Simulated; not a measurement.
# Rb3Be6Sc, a composed functional: a self-consistent calculation at fixed positions

Program: an electronic-structure code (development build), plane waves with its own PAW datasets. The cell is a known structure type with other elements put in, at an estimated volume. It was generated, and needn't be a real material.

## Input

Lengths are in Å, energies in eV and positions fractional. Keys for the starting density, mixing and convergence are left out.

```yaml
crystal:
  lattice:
    - [0.0, 4.688566, 4.688566]
    - [4.688566, 0.0, 4.688566]
    - [4.688566, 4.688566, 0.0]
  atoms:
    - { symbol: Rb, position: [0.25, 0.25, 0.25] }
    - { symbol: Rb, position: [0.75, 0.75, 0.75] }
    - { symbol: Rb, position: [0.5, 0.5, 0.5] }
    - { symbol: Be, position: [0.2299, 0.7701, 0.7701] }
    - { symbol: Be, position: [0.7701, 0.2299, 0.7701] }
    - { symbol: Be, position: [0.7701, 0.2299, 0.2299] }
    - { symbol: Be, position: [0.2299, 0.7701, 0.2299] }
    - { symbol: Be, position: [0.7701, 0.7701, 0.2299] }
    - { symbol: Be, position: [0.2299, 0.2299, 0.7701] }
    - { symbol: Sc, position: [0.0, 0.0, 0.0] }
kpoints:
  mp_grid: { grid: [2, 2, 2], shift: [0, 0, 0] }
magnetization:
  spin_polarized: false
scf:
  occupations: { method: methfessel_paxton, width: 0.0598 }
hamiltonian:
  pseudopotentials: { kind: paw }
  xc:
    exchange: pbe
    correlation: pbe
    exx: [{ coeff: 0.249, omega: 0.905 }, { coeff: 0.088 }]
basis:
  ecutwfc: 420
```

## Result

The hybrid ran on the mesh above. Its free energy and density were then corrected to a 4×4×4 mesh, by adding the change that a PBE run showed between the two meshes.

- Free energy: -12480.6697 eV per cell, -1248.0670 eV per atom (its zero depends on the PAW datasets)
- Valence electrons: 50
- k-points at the start of the run: 3
- Spin: not polarised

Electrons near each atom are the smooth valence density's integral over a sphere (radii in Å: Rb 1.40, Be 1.31, Sc 1.40). The spheres may overlap, only waves up to 11 Å⁻¹ are summed, and the values aren't ionic charges.

| Atom | Electrons |
|---|---|
| Rb 1 | 7.54 |
| Rb 2 | 7.54 |
| Rb 3 | 7.73 |
| Be 4 | 1.60 |
| Be 5 | 1.60 |
| Be 6 | 1.60 |
| Be 7 | 1.60 |
| Be 8 | 1.60 |
| Be 9 | 1.60 |
| Sc 10 | 10.36 |

Long-wave Fourier components of the smooth valence density, as its integral over the cell times exp(-iG·r), in electrons:

| h k l | d, Å | Re | Im |
|---|---|---|---|
| 0 0 1 | 5.414 | 3.65 | 0.00 |
| 0 1 0 | 5.414 | 3.65 | 0.00 |
| 1 0 0 | 5.414 | 3.65 | 0.00 |
| 1 1 1 | 5.414 | 3.65 | 0.00 |
| 0 1 1 | 4.689 | 4.41 | 0.00 |
| 1 0 1 | 4.689 | 4.41 | 0.00 |
| 1 1 0 | 4.689 | 4.41 | 0.00 |
| 0 1 -1 | 3.315 | 19.6 | 0.00 |
| 1 0 -1 | 3.315 | 19.6 | 0.00 |
| 1 1 2 | 3.315 | 19.6 | 0.00 |
| 1 -1 0 | 3.315 | 19.6 | 0.00 |
| 1 2 1 | 3.315 | 19.6 | 0.00 |
| 2 1 1 | 3.315 | 19.6 | 0.00 |
| 0 1 2 | 2.827 | 1.96 | 0.00 |

This state isn't known to be the ground state.
